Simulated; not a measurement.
# GeS2, r2SCAN: a self-consistent calculation at fixed positions

Program: an electronic-structure code (development build), plane waves with its own PAW datasets. The cell is a crystal's, with a point defect. It was generated, and needn't be a real material.

## Input

Lengths are in Å, energies in eV and positions fractional. Keys for the starting density, mixing and convergence are left out.

```yaml
crystal:
  lattice:
    - [0.012212, -1.973562, 3.226482]
    - [0.931066, -1.717387, -3.2137]
    - [7.69004, -0.01037, 0.022613]
  atoms:
    - { symbol: Ge, position: [0.497973, 0.006301, 0.498705] }
    - { symbol: S, position: [0.774032, 0.541425, 0.685945] }
    - { symbol: S, position: [0.23358, 0.473538, 0.307494] }
kpoints:
  mp_grid: { grid: [6, 6, 3], shift: [0.5, 0.0, 0.5] }
magnetization:
  spin_polarized: false
scf:
  occupations: { method: gaussian, width: 0.0347 }
  lower_state_search: "off"
hamiltonian:
  pseudopotentials: { kind: paw }
  xc: r2scan
basis:
  ecutwfc: 500
```

## Result

- Free energy: -6114.4988 eV per cell, -2038.1663 eV per atom (its zero depends on the PAW datasets)
- Energy extrapolated to zero smearing: -6114.4988 eV per cell
- Valence electrons: 26
- k-points at the start of the run: 54
- Spin: not polarised

Electrons near each atom are the smooth valence density's integral over a sphere (radii in Å: Ge 1.40, S 1.32). The spheres may overlap, only waves up to 11 Å⁻¹ are summed, and the values aren't ionic charges.

| Atom | Electrons |
|---|---|
| Ge 1 | 12.61 |
| S 2 | 5.16 |
| S 3 | 5.14 |

Long-wave Fourier components of the smooth valence density, as the integral over the cell of the density times exp(-iG·r), in electrons:

| h k l | d, Å | Re | Im |
|---|---|---|---|
| 0 0 1 | 7.370 | -16.7 | -0.19 |
| 0 0 2 | 3.685 | 5.74 | -0.02 |
| 1 0 0 | 3.260 | -9.21 | -0.14 |
| 0 1 1 | 3.244 | -8.94 | 0.28 |
| 1 -1 0 | 3.221 | -9.38 | -0.50 |
| 1 0 1 | 3.162 | 4.31 | 0.23 |
| 0 1 0 | 3.142 | 4.27 | -0.13 |
| 1 -1 -1 | 3.121 | 4.42 | 0.42 |
| 1 0 -1 | 2.829 | 13.3 | -0.14 |
| 0 1 2 | 2.821 | 13.1 | -0.24 |
| 1 -1 1 | 2.807 | 13.2 | 0.73 |
| 1 0 2 | 2.647 | -6.38 | -0.22 |
| 0 1 -1 | 2.632 | -6.52 | 0.27 |
| 1 -1 -2 | 2.620 | -6.27 | -0.36 |

This state isn't known to be the ground state.
